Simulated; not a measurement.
# Pb6Lu4, r2SCAN: a self-consistent calculation at fixed positions

Program: an electronic-structure code (development build), plane waves with its own PAW datasets. The cell is a slab in vacuum. It was generated, and needn't be a real material.

## Input

Lengths are in Å, energies in eV and positions fractional. Keys for the starting density, mixing and convergence are left out.

```yaml
crystal:
  lattice:
    - [7.105996, 0.0, 0.0]
    - [-3.665993, 6.745861, 0.0]
    - [0.0, 0.0, 17.05949]
  atoms:
    - { symbol: Pb, position: [0.044695, 0.683215, 0.084996] }
    - { symbol: Pb, position: [0.906976, 0.486788, 0.326718] }
    - { symbol: Pb, position: [0.482892, 0.568873, 0.218875] }
    - { symbol: Pb, position: [0.103233, 0.205816, 0.052036] }
    - { symbol: Pb, position: [0.611207, 0.123231, 0.15596] }
    - { symbol: Pb, position: [0.016927, 0.043156, 0.25565] }
    - { symbol: Lu, position: [0.369443, 0.038397, 0.021732] }
    - { symbol: Lu, position: [0.452245, 0.212814, 0.292825] }
    - { symbol: Lu, position: [0.7814, 0.85053, 0.124489] }
    - { symbol: Lu, position: [0.050912, 0.399106, 0.186845] }
kpoints:
  mp_grid: { grid: [3, 3, 1], shift: [0.5, 0.5, 0.0] }
magnetization:
  spin_polarized: false
scf:
  occupations: { method: methfessel_paxton, width: 0.0454 }
  lower_state_search: "off"
hamiltonian:
  pseudopotentials: { kind: paw }
  xc: r2scan
basis:
  ecutwfc: 500
```

## Result

- Free energy: -130491.9690 eV per cell, -13049.1969 eV per atom (its zero depends on the PAW datasets)
- Energy extrapolated to zero smearing: -130491.9686 eV per cell
- Valence electrons: 184
- k-points at the start of the run: 5
- Spin: not polarised

Electrons near each atom are the smooth valence density's integral over a sphere (radii in Å: Pb 1.40, Lu 1.40). The spheres may overlap, only waves up to 11 Å⁻¹ are summed, and the values aren't ionic charges.

| Atom | Electrons |
|---|---|
| Pb 1 | 12.25 |
| Pb 2 | 12.05 |
| Pb 3 | 12.24 |
| Pb 4 | 12.19 |
| Pb 5 | 12.32 |
| Pb 6 | 12.22 |
| Lu 7 | 22.91 |
| Lu 8 | 22.91 |
| Lu 9 | 23.09 |
| Lu 10 | 23.17 |

Long-wave Fourier components of the smooth valence density, as its integral over the cell times exp(-iG·r), in electrons:

| h k l | d, Å | Re | Im |
|---|---|---|---|
| 0 0 1 | 17.059 | 73.0 | -129 |
| 0 0 2 | 8.530 | -34.4 | -59.2 |
| 0 1 0 | 6.746 | 17.7 | -30.8 |
| 1 -1 0 | 6.330 | -0.43 | -14.5 |
| 0 1 1 | 6.273 | 3.72 | 7.00 |
| 0 1 -1 | 6.273 | 54.7 | 0.20 |
| 1 0 0 | 6.244 | 11.2 | -6.82 |
| 1 -1 1 | 5.935 | -0.41 | -1.50 |
| 1 -1 -1 | 5.935 | 1.28 | 6.51 |
| 1 0 1 | 5.863 | 14.3 | -20.3 |
| 1 0 -1 | 5.863 | 2.41 | 0.01 |
| 0 0 3 | 5.686 | 0.95 | -2.08 |
| 0 1 2 | 5.291 | 45.7 | 7.23 |
| 0 1 -2 | 5.291 | 14.8 | 34.3 |

This state isn't known to be the ground state.
